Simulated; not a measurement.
# CSi2TbNi2, a composed functional: a self-consistent calculation at fixed positions

Program: an electronic-structure code (development build), plane waves with its own PAW datasets. The cell is a known structure type with other elements put in, then strained and with its atoms displaced. It was generated, and needn't be a real material.

## Input

Lengths are in Å, energies in eV and positions fractional. Keys for the starting density, mixing and convergence are left out.

```yaml
crystal:
  lattice:
    - [-0.000651, 3.824774, -0.038807]
    - [3.894639, -0.000651, -0.007118]
    - [1.957476, 1.96921, -5.711551]
  atoms:
    - { symbol: C, position: [0.002436, 0.973247, 0.014608] }
    - { symbol: Si, position: [0.143941, 0.144969, 0.707575] }
    - { symbol: Si, position: [0.834189, 0.841515, 0.293519] }
    - { symbol: Tb, position: [0.490047, 0.496827, 0.006299] }
    - { symbol: Ni, position: [0.75919, 0.25891, 0.487831] }
    - { symbol: Ni, position: [0.249884, 0.739792, 0.501419] }
kpoints:
  mp_grid: { grid: [5, 5, 3], shift: [0.0, 0.0, 0.5] }
magnetization:
  spin_polarized: false
scf:
  occupations: { method: gaussian, width: 0.0872 }
  lower_state_search: standard
hamiltonian:
  pseudopotentials: { kind: paw }
  xc: { exchange: r2scan, correlation: pbe }
basis:
  ecutwfc: 500
```

## Result

- Free energy: -23171.9702 eV per cell, -3861.9950 eV per atom (its zero depends on the PAW datasets)
- Energy extrapolated to zero smearing: -23171.9599 eV per cell
- Valence electrons: 67
- k-points at the start of the run: 38
- Spin: not polarised

Electrons near each atom are the smooth valence density's integral over a sphere (radii in Å: C 1.06, Si 1.40, Tb 1.40, Ni 1.38). The spheres may overlap, only waves up to 11 Å⁻¹ are summed, and the values aren't ionic charges.

| Atom | Electrons |
|---|---|
| C 1 | 4.30 |
| Si 2 | 4.27 |
| Si 3 | 4.79 |
| Tb 4 | 16.66 |
| Ni 5 | 18.10 |
| Ni 6 | 18.11 |

Long-wave Fourier components of the smooth valence density, as its integral over the cell times exp(-iG·r), in electrons:

| h k l | d, Å | Re | Im |
|---|---|---|---|
| 0 0 1 | 5.688 | -15.1 | -2.08 |
| 0 1 1 | 3.689 | -7.59 | 0.59 |
| 0 1 0 | 3.680 | -10.1 | 0.33 |
| 1 0 1 | 3.647 | -7.65 | -0.49 |
| 1 0 0 | 3.603 | -7.41 | -0.75 |
| 0 0 2 | 2.844 | 38.1 | 0.45 |
| 1 -1 0 | 2.729 | -11.5 | 0.94 |
| 1 1 1 | 2.728 | -11.4 | 0.55 |
| 0 1 2 | 2.722 | -9.18 | 0.56 |
| 1 0 2 | 2.720 | -11.4 | -0.46 |
| 0 1 -1 | 2.712 | -7.24 | -0.17 |
| 1 0 -1 | 2.666 | -11.4 | -0.87 |
| 1 1 2 | 2.476 | 36.1 | 0.96 |
| 1 -1 1 | 2.472 | 35.8 | -0.53 |

This state isn't known to be the ground state.
